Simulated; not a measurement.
# Zn2Se2, a composed functional: a self-consistent calculation at fixed positions

Program: an electronic-structure code (development build), plane waves with its own PAW datasets. The cell is a known structure type with other elements put in, then strained and with its atoms displaced. It was generated, and needn't be a real material.

## Input

Lengths are in Å, energies in eV and positions fractional. Keys for the starting density, mixing and convergence are left out.

```yaml
crystal:
  lattice:
    - [4.015559, -3.0e-06, -5.0e-06]
    - [-2.007782, 3.477583, 1.1e-05]
    - [-8.0e-06, 1.7e-05, 6.555658]
  atoms:
    - { symbol: Zn, position: [0.309403, 0.666365, 0.977653] }
    - { symbol: Zn, position: [0.679836, 0.279081, 0.494838] }
    - { symbol: Se, position: [0.325647, 0.649785, 0.380725] }
    - { symbol: Se, position: [0.77044, 0.302228, 0.914163] }
kpoints:
  mp_grid: { grid: [5, 5, 3], shift: [0.0, 0.0, 0.0] }
magnetization:
  spin_polarized: false
scf:
  occupations: { method: fermi_dirac }
  lower_state_search: "off"
hamiltonian:
  pseudopotentials: { kind: paw }
  xc: { exchange: { b88: 0.26, pbe: 0.74 }, correlation: lyp }
basis:
  ecutwfc: 420
```

## Result

- Free energy: -17588.1471 eV per cell, -4397.0368 eV per atom (its zero depends on the PAW datasets)
- Energy extrapolated to zero smearing: -17588.1470 eV per cell
- Valence electrons: 56
- k-points at the start of the run: 38
- Spin: not polarised

Electrons near each atom are the smooth valence density's integral over a sphere (radii in Å: Zn 1.40, Se 1.40). The spheres may overlap, only waves up to 11 Å⁻¹ are summed, and the values aren't ionic charges.

| Atom | Electrons |
|---|---|
| Zn 1 | 11.80 |
| Zn 2 | 11.26 |
| Se 3 | 15.16 |
| Se 4 | 15.48 |

Long-wave Fourier components of the smooth valence density, as its integral over the cell times exp(-iG·r), in electrons:

| h k l | d, Å | Re | Im |
|---|---|---|---|
| 0 0 1 | 6.556 | 1.71 | -1.29 |
| 0 1 0 | 3.478 | -17.1 | -2.76 |
| 1 -1 0 | 3.478 | -30.0 | 10.1 |
| 1 0 0 | 3.478 | -11.1 | 1.04 |
| 0 0 2 | 3.278 | 23.5 | 24.7 |
| 0 1 1 | 3.072 | 9.25 | 2.09 |
| 1 -1 -1 | 3.072 | -10.8 | 5.11 |
| 1 0 1 | 3.072 | -5.52 | 5.07 |
| 1 0 -1 | 3.072 | 16.6 | -2.74 |
| 0 1 -1 | 3.072 | -11.2 | -2.02 |
| 1 -1 1 | 3.072 | 2.75 | -0.30 |
| 0 1 2 | 2.385 | -7.64 | -13.8 |
| 1 -1 -2 | 2.385 | -7.02 | 14.7 |
| 1 0 2 | 2.385 | -3.84 | -0.29 |

This state isn't known to be the ground state.
